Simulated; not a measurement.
# Hg2Cl4Li2S, a composed functional: a self-consistent calculation at fixed positions

Program: an electronic-structure code (development build), plane waves with its own PAW datasets. The cell is a stack of two films. It was generated, and needn't be a real material.

## Input

Lengths are in Å, energies in eV and positions fractional. Keys for the starting density, mixing and convergence are left out.

```yaml
crystal:
  lattice:
    - [3.844214, -0.103762, 0.001715]
    - [-1.832246, -3.279704, -0.015415]
    - [0.006937, 0.067978, 15.997904]
  atoms:
    - { symbol: Hg, position: [0.518279, 0.596202, 0.051176] }
    - { symbol: Hg, position: [0.221826, 0.968322, 0.399305] }
    - { symbol: Cl, position: [0.558559, 0.592324, 0.310188] }
    - { symbol: Cl, position: [0.212835, 0.948977, 0.67321] }
    - { symbol: Cl, position: [0.910662, 0.323083, 0.493932] }
    - { symbol: Cl, position: [0.932477, 0.308784, 0.132684] }
    - { symbol: Li, position: [0.910254, 0.150184, 0.785402] }
    - { symbol: Li, position: [0.195518, 0.829171, 0.886564] }
    - { symbol: S, position: [0.896159, 0.154257, 0.943629] }
kpoints:
  mp_grid: { grid: [5, 5, 2], shift: [0.0, 0.0, 0.0] }
magnetization:
  spin_polarized: false
scf:
  occupations: { method: fermi_dirac, width: 0.038 }
  lower_state_search: "off"
hamiltonian:
  pseudopotentials: { kind: paw }
  xc:
    exchange: { pbe: { weight: 1.0, kappa: 0.83, mu: 0.1343 } }
    correlation: lyp
basis:
  ecutwfc: 420
```

## Result

- Free energy: -32857.3832 eV per cell, -3650.8204 eV per atom (its zero depends on the PAW datasets)
- Energy extrapolated to zero smearing: -32857.3806 eV per cell
- Valence electrons: 80
- k-points at the start of the run: 26
- Spin: not polarised

Electrons near each atom are the smooth valence density's integral over a sphere (radii in Å: Hg 1.40, Cl 1.28, Li 1.40, S 1.32). The spheres may overlap, only waves up to 11 Å⁻¹ are summed, and the values aren't ionic charges.

| Atom | Electrons |
|---|---|
| Hg 1 | 18.56 |
| Hg 2 | 18.47 |
| Cl 3 | 6.19 |
| Cl 4 | 6.07 |
| Cl 5 | 6.13 |
| Cl 6 | 6.23 |
| Li 7 | 2.55 |
| Li 8 | 2.91 |
| S 9 | 5.37 |

Long-wave Fourier components of the smooth valence density, as its integral over the cell times exp(-iG·r), in electrons:

| h k l | d, Å | Re | Im |
|---|---|---|---|
| 0 0 1 | 15.997 | 3.07 | -16.6 |
| 0 0 2 | 7.999 | 19.8 | 6.96 |
| 0 0 3 | 5.332 | 15.5 | -27.8 |
| 0 0 4 | 3.999 | -9.51 | -1.32 |
| 1 0 0 | 3.407 | -1.97 | -9.40 |
| 1 0 -1 | 3.334 | -9.62 | 5.88 |
| 1 0 1 | 3.330 | -13.1 | 20.2 |
| 0 1 0 | 3.328 | 3.25 | 4.04 |
| 0 1 -1 | 3.264 | -21.3 | -2.25 |
| 0 1 1 | 3.252 | -14.6 | 8.83 |
| 1 -1 0 | 3.251 | 7.57 | -1.86 |
| 0 0 5 | 3.200 | -0.09 | -8.94 |
| 1 -1 1 | 3.189 | 8.74 | 13.9 |
| 1 -1 -1 | 3.183 | 11.9 | 25.4 |

This state isn't known to be the ground state.
